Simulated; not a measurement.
# TmPd2Si2, PBE: a self-consistent calculation at fixed positions

Program: an electronic-structure code (development build), plane waves with its own PAW datasets. The cell matches entry 1538946 of the Crystallography Open Database, at 0.980 times its volume per atom.

## Input

Lengths are in Å, energies in eV and positions fractional. Keys for the starting density, mixing and convergence are left out.

```yaml
crystal:
  lattice:
    - [-2.03552115, 2.03552115, 4.90849684]
    - [2.03552115, -2.03552115, 4.90849684]
    - [2.03552115, 2.03552115, -4.90849684]
  atoms:
    - { symbol: Tm, position: [0.0, 0.0, 0.0], spin: 2.0 }
    - { symbol: Pd, position: [0.75, 0.25, 0.5], spin: 1.0 }
    - { symbol: Pd, position: [0.25, 0.75, 0.5], spin: 1.0 }
    - { symbol: Si, position: [0.375, 0.375, 0.0] }
    - { symbol: Si, position: [0.625, 0.625, 0.0] }
kpoints:
  mp_grid: { grid: [5, 5, 6], shift: [0.0, 0.0, 0.5] }
magnetization:
  spin_polarized: true
scf:
  occupations: { method: methfessel_paxton, width: 0.0115 }
hamiltonian:
  pseudopotentials: { kind: paw }
  xc: pbe
basis:
  ecutwfc: 420
```

## Result

- Free energy: -28132.8723 eV per cell, -5626.5745 eV per atom (its zero depends on the PAW datasets)
- Energy extrapolated to zero smearing: -28132.8722 eV per cell
- Valence electrons: 67
- k-points at the start of the run: 75 (the crystal's symmetry wasn't imposed)
- Spin: collinear
- Total spin moment of the cell: about 1.4 μB

Electrons near each atom are the smooth valence density's integral over a sphere (radii in Å: Tm 1.40, Pd 1.40, Si 1.40). The spheres may overlap, only waves up to 11 Å⁻¹ are summed, and the values aren't ionic charges. The spin moments are the program's own, from other spheres that don't overlap.

| Atom | Electrons | Spin moment, μB |
|---|---|---|
| Tm 1 | 20.83 | 1.41 |
| Pd 2 | 17.73 | -0.01 |
| Pd 3 | 17.73 | -0.01 |
| Si 4 | 3.89 | 0.00 |
| Si 5 | 3.89 | 0.00 |

Long-wave Fourier components of the smooth valence density, as its integral over the cell times exp(-iG·r), in electrons:

| h k l | d, Å | Re | Im |
|---|---|---|---|
| 1 1 -1 | 4.909 | -10.8 | 0.00 |
| 0 1 0 | 3.760 | 15.1 | 0.00 |
| 0 1 -1 | 3.760 | 15.1 | 0.00 |
| 1 0 0 | 3.760 | 15.1 | 0.00 |
| 1 0 -1 | 3.760 | 15.1 | 0.00 |
| 0 0 1 | 2.879 | -5.30 | 0.00 |
| 1 -1 0 | 2.879 | -5.31 | 0.00 |
| 1 2 -2 | 2.550 | 15.0 | 0.00 |
| 1 2 -1 | 2.550 | 15.0 | 0.00 |
| 2 1 -2 | 2.550 | 15.0 | 0.00 |
| 2 1 -1 | 2.550 | 15.0 | 0.00 |
| 0 2 -1 | 2.483 | 33.4 | 0.00 |
| 1 1 0 | 2.483 | 33.4 | 0.00 |
| 1 1 -2 | 2.483 | 33.4 | 0.00 |

This state isn't known to be the ground state. An open f shell has many self-consistent states, and a run often ends in a higher one.
